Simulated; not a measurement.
# ZnHO6Sr2, LDA: a self-consistent calculation at fixed positions

Program: an electronic-structure code (development build), plane waves with its own PAW datasets. The cell is a known structure type with other elements put in, at an estimated volume. It was generated, and needn't be a real material.

## Input

Lengths are in Å, energies in eV and positions fractional. Keys for the starting density, mixing and convergence are left out.

```yaml
crystal:
  lattice:
    - [0.0, 3.943003, 3.943003]
    - [3.943003, 0.0, 3.943003]
    - [3.943003, 3.943003, 0.0]
  atoms:
    - { symbol: Zn, position: [0.5, 0.5, 0.5] }
    - { symbol: H, position: [0.0, 0.0, 0.0] }
    - { symbol: O, position: [0.725, 0.275, 0.275] }
    - { symbol: O, position: [0.275, 0.725, 0.275] }
    - { symbol: O, position: [0.275, 0.725, 0.725] }
    - { symbol: O, position: [0.725, 0.275, 0.725] }
    - { symbol: O, position: [0.275, 0.275, 0.725] }
    - { symbol: O, position: [0.725, 0.725, 0.275] }
    - { symbol: Sr, position: [0.25, 0.25, 0.25] }
    - { symbol: Sr, position: [0.75, 0.75, 0.75] }
kpoints:
  mp_grid: { grid: [4, 4, 4], shift: [0.0, 0.0, 0.0] }
magnetization:
  spin_polarized: false
scf:
  occupations: { method: fermi_dirac }
  lower_state_search: "off"
hamiltonian:
  pseudopotentials: { kind: paw }
  xc: lda
basis:
  ecutwfc: 420
```

## Result

- Free energy: -13474.7123 eV per cell, -1347.4712 eV per atom (its zero depends on the PAW datasets)
- Energy extrapolated to zero smearing: -13474.5567 eV per cell
- Valence electrons: 69
- k-points at the start of the run: 8
- Spin: not polarised

Electrons near each atom are the smooth valence density's integral over a sphere (radii in Å: Zn 1.40, H 0.66, O 0.95, Sr 1.40). The spheres may overlap, only waves up to 11 Å⁻¹ are summed, and the values aren't ionic charges.

| Atom | Electrons |
|---|---|
| Zn 1 | 14.51 |
| H 2 | 0.30 |
| O 3 | 5.50 |
| O 4 | 5.50 |
| O 5 | 5.50 |
| O 6 | 5.50 |
| O 7 | 5.50 |
| O 8 | 5.50 |
| Sr 9 | 8.00 |
| Sr 10 | 8.00 |

Long-wave Fourier components of the smooth valence density, as its integral over the cell times exp(-iG·r), in electrons:

| h k l | d, Å | Re | Im |
|---|---|---|---|
| 0 1 0 | 4.553 | -14.1 | 0.00 |
| 1 0 0 | 4.553 | -14.1 | 0.00 |
| 0 0 1 | 4.553 | -14.1 | 0.00 |
| 1 1 1 | 4.553 | -14.1 | 0.00 |
| 1 1 0 | 3.943 | 8.39 | 0.00 |
| 0 1 1 | 3.943 | 8.39 | 0.00 |
| 1 0 1 | 3.943 | 8.39 | 0.00 |
| 1 -1 0 | 2.788 | 9.10 | 0.00 |
| 0 1 -1 | 2.788 | 9.10 | 0.00 |
| 1 0 -1 | 2.788 | 9.10 | 0.00 |
| 1 2 1 | 2.788 | 9.10 | 0.00 |
| 2 1 1 | 2.788 | 9.10 | 0.00 |
| 1 1 2 | 2.788 | 9.10 | 0.00 |
| 0 2 1 | 2.378 | -5.79 | 0.00 |

This state isn't known to be the ground state.
